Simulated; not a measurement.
# Ba2CuWP6, PBE: a self-consistent calculation at fixed positions

Program: an electronic-structure code (development build), plane waves with its own PAW datasets. The cell is a known structure type with other elements put in, then strained and with its atoms displaced. It was generated, and needn't be a real material.

## Input

Lengths are in Å, energies in eV and positions fractional. Keys for the starting density, mixing and convergence are left out.

```yaml
crystal:
  lattice:
    - [-0.008777, 6.264492, 0.030981]
    - [6.298918, -0.008777, 0.044722]
    - [3.110364, 3.103814, -4.727629]
  atoms:
    - { symbol: Ba, position: [0.755195, 0.251736, 0.498164] }
    - { symbol: Ba, position: [0.25901, 0.755125, 0.497102] }
    - { symbol: Cu, position: [0.010832, 0.99677, 0.992868] }
    - { symbol: W, position: [0.481422, 0.496066, 0.019132] }
    - { symbol: P, position: [0.232343, 0.2645, 0.008163] }
    - { symbol: P, position: [0.276369, 0.765718, 0.99532] }
    - { symbol: P, position: [0.760014, 0.723674, 0.000218] }
    - { symbol: P, position: [0.725009, 0.233182, 0.007733] }
    - { symbol: P, position: [0.270177, 0.278949, 0.455964] }
    - { symbol: P, position: [0.720518, 0.718974, 0.562568] }
kpoints:
  mp_grid: { grid: [4, 4, 4], shift: [0.0, 0.0, 0.5] }
magnetization:
  spin_polarized: false
scf:
  occupations: { method: cold, width: 0.0143 }
  lower_state_search: "off"
hamiltonian:
  pseudopotentials: { kind: paw }
  xc: pbe
basis:
  ecutwfc: 420
```

## Result

- Free energy: -33440.5720 eV per cell, -3344.0572 eV per atom (its zero depends on the PAW datasets)
- Energy extrapolated to zero smearing: -33440.5718 eV per cell
- Valence electrons: 83
- k-points at the start of the run: 32
- Spin: not polarised

Electrons near each atom are the smooth valence density's integral over a sphere (radii in Å: Ba 1.40, Cu 1.40, W 1.40, P 1.39). The spheres may overlap, only waves up to 11 Å⁻¹ are summed, and the values aren't ionic charges.

| Atom | Electrons |
|---|---|
| Ba 1 | 7.46 |
| Ba 2 | 7.47 |
| Cu 3 | 19.01 |
| W 4 | 13.93 |
| P 5 | 4.81 |
| P 6 | 4.96 |
| P 7 | 4.80 |
| P 8 | 4.66 |
| P 9 | 4.98 |
| P 10 | 4.74 |

Long-wave Fourier components of the smooth valence density, as its integral over the cell times exp(-iG·r), in electrons:

| h k l | d, Å | Re | Im |
|---|---|---|---|
| 0 1 0 | 5.290 | 4.63 | 0.03 |
| 1 0 0 | 5.259 | 4.26 | -2.47 |
| 0 1 1 | 5.220 | 4.28 | 2.21 |
| 1 0 1 | 5.211 | 4.46 | -0.32 |
| 0 0 1 | 4.765 | 21.9 | -0.62 |
| 1 -1 0 | 4.448 | 21.2 | -0.11 |
| 1 1 1 | 4.435 | 21.3 | 0.36 |
| 1 1 0 | 3.275 | 26.9 | -0.48 |
| 1 -1 1 | 3.256 | 26.9 | -0.91 |
| 1 -1 -1 | 3.247 | 26.5 | -0.85 |
| 1 1 2 | 3.219 | 26.6 | -0.26 |
| 0 2 1 | 3.149 | 26.3 | 0.13 |
| 2 0 1 | 3.132 | 26.1 | -1.03 |
| 0 1 -1 | 2.853 | 8.92 | -1.26 |

This state isn't known to be the ground state.
